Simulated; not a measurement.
# CaMg2Bi2, PBE: a self-consistent calculation at fixed positions

Program: an electronic-structure code (development build), plane waves with its own PAW datasets. The cell matches entry 4326718 of the Crystallography Open Database, at 1.011 times its volume per atom.

## Input

Lengths are in Å, energies in eV and positions fractional. Keys for the starting density, mixing and convergence are left out.

```yaml
crystal:
  lattice:
    - [4.740352, 0.0, 0.0]
    - [-2.370176, 4.105268, 0.0]
    - [0.0, 0.0, 7.678335]
  atoms:
    - { symbol: Ca, position: [0.0, 0.0, 0.0] }
    - { symbol: Mg, position: [0.3333, 0.6667, 0.6301] }
    - { symbol: Mg, position: [0.6667, 0.3333, 0.3699] }
    - { symbol: Bi, position: [0.3333, 0.6667, 0.2413] }
    - { symbol: Bi, position: [0.6667, 0.3333, 0.7587] }
kpoints:
  mp_grid: { grid: [5, 5, 3], shift: [0.0, 0.0, 0.5] }
magnetization:
  spin_polarized: false
scf:
  occupations: { method: fermi_dirac, width: 0.0135 }
  lower_state_search: "off"
hamiltonian:
  pseudopotentials: { kind: paw }
  xc: pbe
basis:
  ecutwfc: 420
```

## Result

- Free energy: -30460.3063 eV per cell, -6092.0613 eV per atom (its zero depends on the PAW datasets)
- Energy extrapolated to zero smearing: -30460.3063 eV per cell
- Valence electrons: 60
- k-points at the start of the run: 24
- Spin: not polarised

Electrons near each atom are the smooth valence density's integral over a sphere (radii in Å: Ca 1.40, Mg 1.40, Bi 1.40). The spheres may overlap, only waves up to 11 Å⁻¹ are summed, and the values aren't ionic charges.

| Atom | Electrons |
|---|---|
| Ca 1 | 8.37 |
| Mg 2 | 8.87 |
| Mg 3 | 8.87 |
| Bi 4 | 13.05 |
| Bi 5 | 13.05 |

Long-wave Fourier components of the smooth valence density, as its integral over the cell times exp(-iG·r), in electrons:

| h k l | d, Å | Re | Im |
|---|---|---|---|
| 0 0 1 | 7.678 | -2.36 | 0.00 |
| 0 1 0 | 4.105 | -11.5 | 0.00 |
| 1 0 0 | 4.105 | -11.5 | 0.00 |
| 1 -1 0 | 4.105 | -11.6 | 0.00 |
| 0 0 2 | 3.839 | -14.2 | 0.00 |
| 0 1 1 | 3.620 | 17.9 | 0.00 |
| 0 1 -1 | 3.620 | 4.23 | 0.00 |
| 1 0 1 | 3.620 | 4.23 | 0.00 |
| 1 0 -1 | 3.620 | 17.9 | 0.00 |
| 1 -1 1 | 3.620 | 17.9 | 0.00 |
| 1 -1 -1 | 3.620 | 4.23 | 0.00 |
| 0 1 2 | 2.804 | 26.1 | 0.00 |
| 0 1 -2 | 2.804 | -0.24 | 0.00 |
| 1 0 2 | 2.804 | -0.24 | 0.00 |

This state isn't known to be the ground state.
